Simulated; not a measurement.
# PbPd2Y, PBE: a self-consistent calculation at fixed positions

Program: an electronic-structure code (development build), plane waves with its own PAW datasets. The cell is strained, with displaced atoms. It was generated, and needn't be a real material.

## Input

Lengths are in Å, energies in eV and positions fractional. Keys for the starting density, mixing and convergence are left out.

```yaml
crystal:
  lattice:
    - [-0.01881, 3.289965, 3.350977]
    - [3.393376, -0.01824, 3.350407]
    - [3.404665, 3.300684, -0.029529]
  atoms:
    - { symbol: Pb, position: [0.992637, 0.980645, 0.023642] }
    - { symbol: Pd, position: [0.262948, 0.227615, 0.214754] }
    - { symbol: Pd, position: [0.74055, 0.720881, 0.786567] }
    - { symbol: "Y", position: [0.506077, 0.49386, 0.478855] }
kpoints:
  mp_grid: { grid: [5, 5, 5], shift: [0.0, 0.5, 0.5] }
magnetization:
  spin_polarized: false
scf:
  occupations: { method: cold, width: 0.0138 }
  lower_state_search: "off"
hamiltonian:
  pseudopotentials: { kind: paw }
  xc: pbe
basis:
  ecutwfc: 420
```

## Result

- Free energy: -29703.2276 eV per cell, -7425.8069 eV per atom (its zero depends on the PAW datasets)
- Energy extrapolated to zero smearing: -29703.2276 eV per cell
- Valence electrons: 61
- k-points at the start of the run: 63
- Spin: not polarised

Electrons near each atom are the smooth valence density's integral over a sphere (radii in Å: Pb 1.40, Pd 1.40, Y 1.40). The spheres may overlap, only waves up to 11 Å⁻¹ are summed, and the values aren't ionic charges.

| Atom | Electrons |
|---|---|
| Pb 1 | 12.22 |
| Pd 2 | 17.40 |
| Pd 3 | 17.39 |
| Y 4 | 9.03 |

Long-wave Fourier components of the smooth valence density, as the integral over the cell of the density times exp(-iG·r), in electrons:

| h k l | d, Å | Re | Im |
|---|---|---|---|
| 0 0 1 | 3.898 | 8.77 | -2.32 |
| 0 1 0 | 3.881 | 1.97 | 0.79 |
| 1 0 0 | 3.881 | 0.66 | 0.71 |
| 1 1 1 | 3.853 | -0.98 | -1.25 |
| 0 1 1 | 3.408 | -10.4 | -3.14 |
| 1 1 0 | 3.365 | -10.8 | -2.42 |
| 1 0 1 | 3.304 | -10.8 | 0.10 |
| 1 0 -1 | 2.405 | 27.5 | 0.32 |
| 1 2 1 | 2.384 | 27.1 | 7.10 |
| 1 -1 0 | 2.375 | 27.7 | -3.92 |
| 1 1 2 | 2.370 | 26.4 | 2.75 |
| 0 1 -1 | 2.368 | 26.8 | 4.11 |
| 2 1 1 | 2.348 | 27.4 | 3.20 |
| 0 1 2 | 2.052 | -4.79 | -2.64 |

This state isn't known to be the ground state.
